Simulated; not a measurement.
# ZrMn2Si2, r2SCAN: a self-consistent calculation at fixed positions

Program: an electronic-structure code (development build), plane waves with its own PAW datasets. The cell is a known structure type with other elements put in, then strained and with its atoms displaced. It was generated, and needn't be a real material.

## Input

Lengths are in Å, energies in eV and positions fractional. Keys for the starting density, mixing and convergence are left out.

```yaml
crystal:
  lattice:
    - [-0.008301, 3.864339, 0.020507]
    - [3.853383, -0.008301, 0.050621]
    - [1.856154, 1.901125, -5.134354]
  atoms:
    - { symbol: Zr, position: [0.98246, 0.017075, 0.011643] }
    - { symbol: Mn, position: [0.729547, 0.217351, 0.481083] }
    - { symbol: Mn, position: [0.251756, 0.741555, 0.47485] }
    - { symbol: Si, position: [0.372732, 0.406617, 0.240848] }
    - { symbol: Si, position: [0.650923, 0.665719, 0.745256] }
kpoints:
  mp_grid: { grid: [5, 5, 4], shift: [0.0, 0.5, 0.0] }
magnetization:
  spin_polarized: false
scf:
  occupations: { method: fermi_dirac }
  lower_state_search: "off"
hamiltonian:
  pseudopotentials: { kind: paw }
  xc: r2scan
basis:
  ecutwfc: 500
```

## Result

- Free energy: -13281.7444 eV per cell, -2656.3489 eV per atom (its zero depends on the PAW datasets)
- Energy extrapolated to zero smearing: -13281.6315 eV per cell
- Valence electrons: 50
- k-points at the start of the run: 51
- Spin: not polarised

Electrons near each atom are the smooth valence density's integral over a sphere (radii in Å: Zr 1.40, Mn 1.40, Si 1.40). The spheres may overlap, only waves up to 11 Å⁻¹ are summed, and the values aren't ionic charges.

| Atom | Electrons |
|---|---|
| Zr 1 | 9.81 |
| Mn 2 | 15.01 |
| Mn 3 | 15.02 |
| Si 4 | 4.07 |
| Si 5 | 3.81 |

Long-wave Fourier components of the smooth valence density, as its integral over the cell times exp(-iG·r), in electrons:

| h k l | d, Å | Re | Im |
|---|---|---|---|
| 0 0 1 | 5.168 | -16.9 | -4.33 |
| 0 1 0 | 3.641 | 6.61 | -0.01 |
| 1 0 0 | 3.632 | 3.31 | 0.86 |
| 1 0 1 | 3.607 | 5.63 | 0.59 |
| 0 1 1 | 3.579 | 3.28 | -1.17 |
| 1 -1 0 | 2.734 | -12.9 | 2.82 |
| 1 1 1 | 2.722 | -11.7 | -7.11 |
| 0 1 -1 | 2.602 | 3.96 | -0.46 |
| 1 0 -1 | 2.585 | 7.42 | 0.61 |
| 0 0 2 | 2.584 | 21.4 | 4.33 |
| 1 0 2 | 2.558 | 4.98 | -0.38 |
| 0 1 2 | 2.536 | 5.94 | -1.09 |
| 1 1 0 | 2.434 | 21.6 | 3.43 |
| 1 -1 1 | 2.428 | 22.1 | 1.82 |

This state isn't known to be the ground state.
